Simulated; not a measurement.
# BeSiPd3, r2SCAN: a self-consistent calculation at fixed positions

Program: an electronic-structure code (development build), plane waves with its own PAW datasets. The cell is a known structure type with other elements put in, then strained and with its atoms displaced. It was generated, and needn't be a real material.

## Input

Lengths are in Å, energies in eV and positions fractional. Keys for the starting density, mixing and convergence are left out.

```yaml
crystal:
  lattice:
    - [3.922199, 0.016372, 0.199677]
    - [0.016372, 4.051258, 0.045175]
    - [0.199677, 0.045175, 3.919019]
  atoms:
    - { symbol: Be, position: [0.937937, 0.968196, 0.042297] }
    - { symbol: Si, position: [0.444589, 0.499959, 0.497404] }
    - { symbol: Pd, position: [0.928247, 0.471884, 0.448378] }
    - { symbol: Pd, position: [0.465085, 0.01702, 0.451996] }
    - { symbol: Pd, position: [0.464327, 0.537169, 0.981226] }
kpoints:
  mp_grid: { grid: [5, 5, 5], shift: [0.5, 0.0, 0.0] }
magnetization:
  spin_polarized: false
scf:
  occupations: { method: fermi_dirac }
  lower_state_search: "off"
hamiltonian:
  pseudopotentials: { kind: paw }
  xc: r2scan
basis:
  ecutwfc: 500
```

## Result

- Free energy: -21683.5272 eV per cell, -4336.7054 eV per atom (its zero depends on the PAW datasets)
- Energy extrapolated to zero smearing: -21683.5045 eV per cell
- Valence electrons: 60
- k-points at the start of the run: 63
- Spin: not polarised

Electrons near each atom are the smooth valence density's integral over a sphere (radii in Å: Be 1.31, Si 1.40, Pd 1.40). The spheres may overlap, only waves up to 11 Å⁻¹ are summed, and the values aren't ionic charges.

| Atom | Electrons |
|---|---|
| Be 1 | 1.60 |
| Si 2 | 8.32 |
| Pd 3 | 18.25 |
| Pd 4 | 18.12 |
| Pd 5 | 18.22 |

Long-wave Fourier components of the smooth valence density, as its integral over the cell times exp(-iG·r), in electrons:

| h k l | d, Å | Re | Im |
|---|---|---|---|
| 0 1 0 | 4.050 | -14.6 | -0.53 |
| 1 0 0 | 3.907 | -15.5 | -0.33 |
| 0 0 1 | 3.903 | -13.6 | -7.16 |
| 1 0 1 | 2.913 | -7.57 | -5.79 |
| 0 1 1 | 2.842 | -10.9 | 4.43 |
| 1 1 0 | 2.821 | -7.74 | -7.28 |
| 1 -1 0 | 2.803 | -9.95 | -1.30 |
| 0 1 -1 | 2.780 | -8.29 | 6.78 |
| 1 0 -1 | 2.631 | -9.44 | -2.83 |
| 1 1 1 | 2.389 | 23.0 | 12.3 |
| 1 -1 1 | 2.341 | 22.3 | 15.4 |
| 1 -1 -1 | 2.217 | 24.9 | 2.67 |
| 1 1 -1 | 2.196 | 24.4 | -0.14 |
| 0 2 0 | 2.025 | 21.2 | -2.37 |

This state isn't known to be the ground state.
